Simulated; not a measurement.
# Rh2Cd4, r2SCAN: a self-consistent calculation at fixed positions

Program: an electronic-structure code (development build), plane waves with its own PAW datasets. The cell is a known structure type with other elements put in, at an estimated volume. It was generated, and needn't be a real material.

## Input

Lengths are in Å, energies in eV and positions fractional. Keys for the starting density, mixing and convergence are left out.

```yaml
crystal:
  lattice:
    - [-3.150937, 3.150937, 2.752939]
    - [3.150937, -3.150937, 2.752939]
    - [3.150937, 3.150937, -2.752939]
  atoms:
    - { symbol: Rh, position: [0.25, 0.25, 0.0] }
    - { symbol: Rh, position: [0.75, 0.75, 0.0] }
    - { symbol: Cd, position: [0.666, 0.166, 0.832] }
    - { symbol: Cd, position: [0.166, 0.334, 0.5] }
    - { symbol: Cd, position: [0.334, 0.834, 0.168] }
    - { symbol: Cd, position: [0.834, 0.666, 0.5] }
kpoints:
  mp_grid: { grid: [4, 4, 4], shift: [0.0, 0.0, 0.0] }
magnetization:
  spin_polarized: false
scf:
  occupations: { method: fermi_dirac }
  lower_state_search: "off"
hamiltonian:
  pseudopotentials: { kind: paw }
  xc: r2scan
basis:
  ecutwfc: 500
```

## Result

- Free energy: -45903.8027 eV per cell, -7650.6338 eV per atom (its zero depends on the PAW datasets)
- Energy extrapolated to zero smearing: -45903.7582 eV per cell
- Valence electrons: 114
- k-points at the start of the run: 13
- Spin: not polarised

Electrons near each atom are the smooth valence density's integral over a sphere (radii in Å: Rh 1.40, Cd 1.40). The spheres may overlap, only waves up to 11 Å⁻¹ are summed, and the values aren't ionic charges.

| Atom | Electrons |
|---|---|
| Rh 1 | 16.42 |
| Rh 2 | 16.42 |
| Cd 3 | 18.86 |
| Cd 4 | 18.86 |
| Cd 5 | 18.86 |
| Cd 6 | 18.86 |

Long-wave Fourier components of the smooth valence density, as its integral over the cell times exp(-iG·r), in electrons:

| h k l | d, Å | Re | Im |
|---|---|---|---|
| 0 0 1 | 4.456 | 10.9 | 0.00 |
| 1 -1 0 | 4.456 | 10.9 | 0.00 |
| 1 -1 1 | 3.151 | -5.04 | 0.00 |
| 1 -1 -1 | 3.151 | -5.04 | 0.00 |
| 1 1 -1 | 2.753 | 30.7 | 0.00 |
| 0 1 1 | 2.509 | 35.3 | 0.00 |
| 0 1 -2 | 2.509 | -35.3 | 0.00 |
| 1 0 1 | 2.509 | -35.3 | 0.00 |
| 1 0 -2 | 2.509 | 35.3 | 0.00 |
| 1 -2 0 | 2.509 | -35.3 | 0.00 |
| 1 -2 1 | 2.509 | 35.3 | 0.00 |
| 2 -1 0 | 2.509 | 35.3 | 0.00 |
| 2 -1 -1 | 2.509 | -35.3 | 0.00 |
| 0 2 -1 | 2.342 | -27.7 | 0.00 |

This state isn't known to be the ground state.
